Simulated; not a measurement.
# SrPt3Al2, a composed functional: a self-consistent calculation at fixed positions

Program: an electronic-structure code (development build), plane waves with its own PAW datasets. The cell is strained, with displaced atoms. It was generated, and needn't be a real material.

## Input

Lengths are in Å, energies in eV and positions fractional. Keys for the starting density, mixing and convergence are left out.

```yaml
crystal:
  lattice:
    - [5.696891, -0.080771, 0.017945]
    - [-2.918395, 4.901294, 0.002246]
    - [0.012339, 0.008907, 3.955157]
  atoms:
    - { symbol: Sr, position: [0.999302, 0.997559, 0.020011] }
    - { symbol: Pt, position: [0.467928, 0.996019, 0.509514] }
    - { symbol: Pt, position: [0.520148, 0.511721, 0.454022] }
    - { symbol: Pt, position: [0.988079, 0.525076, 0.484221] }
    - { symbol: Al, position: [0.692476, 0.363571, 0.014325] }
    - { symbol: Al, position: [0.37203, 0.698655, 0.007176] }
kpoints:
  mp_grid: { grid: [2, 2, 3], shift: [0, 0, 0] }
magnetization:
  spin_polarized: false
scf:
  occupations: { method: fermi_dirac }
hamiltonian:
  pseudopotentials: { kind: paw }
  xc:
    exchange: pbe
    correlation: pbe
    exx: [{ coeff: 0.277, omega: 0.896 }, { coeff: 0.046 }]
basis:
  ecutwfc: 420
```

## Result

The hybrid ran on the mesh above. Its free energy and density were then corrected to a 4×4×5 mesh, by adding the change that a PBE run showed between the two meshes.

- Free energy: -42202.3258 eV per cell, -7033.7210 eV per atom (its zero depends on the PAW datasets)
- Valence electrons: 70
- k-points at the start of the run: 8
- Spin: not polarised

Electrons near each atom are the smooth valence density's integral over a sphere (radii in Å: Sr 1.40, Pt 1.40, Al 1.40). The spheres may overlap, only waves up to 11 Å⁻¹ are summed, and the values aren't ionic charges.

| Atom | Electrons |
|---|---|
| Sr 1 | 8.09 |
| Pt 2 | 17.18 |
| Pt 3 | 17.22 |
| Pt 4 | 17.22 |
| Al 5 | 2.66 |
| Al 6 | 2.50 |

Long-wave Fourier components of the smooth valence density, as its integral over the cell times exp(-iG·r), in electrons:

| h k l | d, Å | Re | Im |
|---|---|---|---|
| 1 -1 0 | 4.976 | -8.66 | -6.93 |
| 0 1 0 | 4.859 | -9.01 | 4.21 |
| 1 0 0 | 4.853 | -8.99 | 0.40 |
| 0 0 1 | 3.955 | -31.1 | -5.34 |
| 1 -1 1 | 3.101 | 15.0 | 1.65 |
| 1 -1 -1 | 3.091 | 15.6 | 8.39 |
| 1 0 1 | 3.078 | 15.2 | 1.03 |
| 0 1 1 | 3.075 | 15.0 | 1.83 |
| 0 1 -1 | 3.061 | 14.1 | -7.03 |
| 1 0 -1 | 3.054 | 13.8 | -0.69 |
| 1 -2 0 | 2.851 | -6.06 | 2.19 |
| 2 -1 0 | 2.848 | -5.48 | 2.28 |
| 1 1 0 | 2.782 | -5.31 | -3.72 |
| 2 -2 0 | 2.488 | 28.4 | 6.01 |

This state isn't known to be the ground state.
